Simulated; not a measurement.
# Ge6Lu5Ir4, a composed functional: a self-consistent calculation at fixed positions

Program: an electronic-structure code (development build), plane waves with its own PAW datasets. The cell is a crystal's, with a point defect. It was generated, and needn't be a real material.

## Input

Lengths are in Å, energies in eV and positions fractional. Keys for the starting density, mixing and convergence are left out.

```yaml
crystal:
  lattice:
    - [4.295725, 0.030006, -0.026]
    - [2.112014, -5.075004, -0.056396]
    - [0.085279, -0.119138, -13.883067]
  atoms:
    - { symbol: Ge, position: [0.855692, 0.300737, 0.751907] }
    - { symbol: Ge, position: [0.15314, 0.722, 0.257345] }
    - { symbol: Lu, position: [0.411325, 0.180991, 0.89754] }
    - { symbol: Lu, position: [0.616597, 0.784103, 0.401597] }
    - { symbol: Lu, position: [0.554273, 0.857185, 0.103851] }
    - { symbol: Ir, position: [0.708111, 0.619326, 0.894699] }
    - { symbol: Ir, position: [0.321025, 0.408409, 0.398868] }
    - { symbol: Ir, position: [0.276139, 0.428216, 0.10649] }
    - { symbol: Ir, position: [0.727962, 0.577281, 0.602264] }
    - { symbol: Ge, position: [0.121752, 0.766386, 0.971651] }
    - { symbol: Ge, position: [0.822669, 0.247936, 0.470901] }
    - { symbol: Ge, position: [0.889376, 0.245404, 0.03229] }
    - { symbol: Ge, position: [0.108341, 0.753286, 0.523706] }
    - { symbol: Lu, position: [0.138957, 0.711282, 0.750285] }
    - { symbol: Lu, position: [0.860783, 0.28799, 0.242086] }
kpoints:
  mp_grid: { grid: [5, 4, 2], shift: [0.5, 0.5, 0.5] }
magnetization:
  spin_polarized: false
scf:
  occupations: { method: fermi_dirac }
  lower_state_search: "off"
hamiltonian:
  pseudopotentials: { kind: paw }
  xc: { exchange: r2scan, correlation: pbe }
basis:
  ecutwfc: 500
```

## Result

- Free energy: -147318.2354 eV per cell, -9821.2157 eV per atom (its zero depends on the PAW datasets)
- Energy extrapolated to zero smearing: -147318.1171 eV per cell
- Valence electrons: 277
- k-points at the start of the run: 20
- Spin: not polarised

Electrons near each atom are the smooth valence density's integral over a sphere (radii in Å: Ge 1.40, Lu 1.40, Ir 1.40). The spheres may overlap, only waves up to 11 Å⁻¹ are summed, and the values aren't ionic charges.

| Atom | Electrons |
|---|---|
| Ge 1 | 13.14 |
| Ge 2 | 13.23 |
| Lu 3 | 22.91 |
| Lu 4 | 23.01 |
| Lu 5 | 22.92 |
| Ir 6 | 16.17 |
| Ir 7 | 16.29 |
| Ir 8 | 16.22 |
| Ir 9 | 16.05 |
| Ge 10 | 13.39 |
| Ge 11 | 13.34 |
| Ge 12 | 13.32 |
| Ge 13 | 13.32 |
| Lu 14 | 22.84 |
| Lu 15 | 22.86 |

Long-wave Fourier components of the smooth valence density, as its integral over the cell times exp(-iG·r), in electrons:

| h k l | d, Å | Re | Im |
|---|---|---|---|
| 0 0 1 | 13.881 | 19.2 | -15.1 |
| 0 0 2 | 6.940 | 12.8 | 20.9 |
| 0 1 0 | 5.089 | -34.3 | 20.8 |
| 0 1 1 | 4.805 | 5.59 | -22.8 |
| 0 1 -1 | 4.752 | 26.6 | -11.3 |
| 0 0 3 | 4.627 | -14.2 | -21.8 |
| 0 1 2 | 4.138 | 21.2 | 9.11 |
| 0 1 -2 | 4.071 | 4.00 | 2.80 |
| 1 0 0 | 3.978 | 6.10 | 12.2 |
| 1 1 0 | 3.937 | 5.79 | -8.28 |
| 1 0 1 | 3.828 | -4.27 | -5.18 |
| 1 0 -1 | 3.819 | -17.8 | -28.3 |
| 1 1 1 | 3.806 | -27.4 | 7.64 |
| 1 1 -1 | 3.770 | -6.09 | -0.12 |

This state isn't known to be the ground state.
